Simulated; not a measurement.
# F2La2S2, PBE: a self-consistent calculation at fixed positions

Program: an electronic-structure code (development build), plane waves with its own PAW datasets. The cell matches entry 1525874 of the Crystallography Open Database, at 0.978 times its volume per atom.

## Input

Lengths are in Å, energies in eV and positions fractional. Keys for the starting density, mixing and convergence are left out.

```yaml
crystal:
  lattice:
    - [4.01005006, 0.0, 0.0]
    - [0.0, 4.01005006, 0.0]
    - [0.0, 0.0, 6.91837365]
  atoms:
    - { symbol: F, position: [0.75, 0.25, 0.0] }
    - { symbol: F, position: [0.25, 0.75, 0.0] }
    - { symbol: La, position: [0.25, 0.25, 0.2305] }
    - { symbol: La, position: [0.75, 0.75, 0.7695] }
    - { symbol: S, position: [0.25, 0.25, 0.648] }
    - { symbol: S, position: [0.75, 0.75, 0.352] }
kpoints:
  mp_grid: { grid: [5, 5, 3], shift: [0.5, 0.5, 0.0] }
magnetization:
  spin_polarized: false
scf:
  occupations: { method: cold, width: 0.0151 }
  lower_state_search: "off"
hamiltonian:
  pseudopotentials: { kind: paw }
  xc: pbe
basis:
  ecutwfc: 420
```

## Result

- Free energy: -15934.0711 eV per cell, -2655.6785 eV per atom (its zero depends on the PAW datasets)
- Energy extrapolated to zero smearing: -15934.0711 eV per cell
- Valence electrons: 48
- k-points at the start of the run: 12
- Spin: not polarised

Electrons near each atom are the smooth valence density's integral over a sphere (radii in Å: F 0.96, La 1.40, S 1.32). The spheres may overlap, only waves up to 11 Å⁻¹ are summed, and the values aren't ionic charges.

| Atom | Electrons |
|---|---|
| F 1 | 6.72 |
| F 2 | 6.72 |
| La 3 | 8.15 |
| La 4 | 8.15 |
| S 5 | 5.43 |
| S 6 | 5.43 |

Long-wave Fourier components of the smooth valence density, as its integral over the cell times exp(-iG·r), in electrons:

| h k l | d, Å | Re | Im |
|---|---|---|---|
| 0 0 1 | 6.918 | 9.21 | 0.00 |
| 0 1 1 | 3.469 | -4.48 | 0.00 |
| 0 1 -1 | 3.469 | 4.48 | 0.00 |
| 1 0 1 | 3.469 | -4.48 | 0.00 |
| 1 0 -1 | 3.469 | 4.48 | 0.00 |
| 0 0 2 | 3.459 | 0.11 | 0.00 |
| 1 1 0 | 2.836 | -1.51 | 0.00 |
| 1 -1 0 | 2.836 | 1.51 | 0.00 |
| 1 1 1 | 2.624 | 11.8 | 0.00 |
| 1 1 -1 | 2.624 | 11.8 | 0.00 |
| 1 -1 1 | 2.624 | -11.8 | 0.00 |
| 1 -1 -1 | 2.624 | -11.8 | 0.00 |
| 0 1 2 | 2.619 | -5.41 | 0.00 |
| 0 1 -2 | 2.619 | 5.41 | 0.00 |

This state isn't known to be the ground state.
